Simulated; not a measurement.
# DyAs, a composed functional: a self-consistent calculation at fixed positions

Program: an electronic-structure code (development build), plane waves with its own PAW datasets. The cell is a known structure type with other elements put in, then strained and with its atoms displaced. It was generated, and needn't be a real material.

## Input

Lengths are in Å, energies in eV and positions fractional. Keys for the starting density, mixing and convergence are left out.

```yaml
crystal:
  lattice:
    - [0.039789, 3.040481, 2.851699]
    - [2.958727, -0.006844, 2.898332]
    - [2.930023, 3.058411, 0.02186]
  atoms:
    - { symbol: Dy, position: [0.029961, 0.942595, 0.025123] }
    - { symbol: As, position: [0.526735, 0.497504, 0.468687] }
kpoints:
  mp_grid: { grid: [5, 5, 5], shift: [0.5, 0.5, 0.0] }
magnetization:
  spin_polarized: false
scf:
  occupations: { method: methfessel_paxton, width: 0.0552 }
  lower_state_search: "off"
hamiltonian:
  pseudopotentials: { kind: paw }
  xc:
    exchange: { pbe: { weight: 1.0, kappa: 0.761, mu: 0.1741 } }
    correlation: pbe
basis:
  ecutwfc: 420
```

## Result

- Free energy: -15379.3588 eV per cell, -7689.6794 eV per atom (its zero depends on the PAW datasets)
- Energy extrapolated to zero smearing: -15379.3573 eV per cell
- Valence electrons: 35
- k-points at the start of the run: 63
- Spin: not polarised

Electrons near each atom are the smooth valence density's integral over a sphere (radii in Å: Dy 1.40, As 1.40). The spheres may overlap, only waves up to 11 Å⁻¹ are summed, and the values aren't ionic charges.

| Atom | Electrons |
|---|---|
| Dy 1 | 17.87 |
| As 2 | 14.15 |

Long-wave Fourier components of the smooth valence density, as its integral over the cell times exp(-iG·r), in electrons:

| h k l | d, Å | Re | Im |
|---|---|---|---|
| 0 1 0 | 3.432 | 1.91 | 4.72 |
| 1 1 1 | 3.422 | 2.81 | -0.28 |
| 0 0 1 | 3.385 | 2.82 | -4.31 |
| 1 0 0 | 3.358 | 2.68 | -0.73 |
| 1 0 1 | 3.053 | 22.3 | -4.03 |
| 0 1 1 | 2.924 | 21.8 | 4.59 |
| 1 1 0 | 2.863 | 21.6 | 0.59 |
| 1 1 2 | 2.116 | 16.5 | 0.47 |
| 1 -1 0 | 2.107 | 15.2 | -6.19 |
| 0 1 -1 | 2.097 | 15.3 | 3.21 |
| 2 1 1 | 2.080 | 16.3 | -2.49 |
| 1 2 1 | 2.070 | 15.7 | 3.75 |
| 1 0 -1 | 2.022 | 15.5 | -2.83 |
| 1 -1 1 | 1.829 | -0.58 | -5.11 |

This state isn't known to be the ground state.
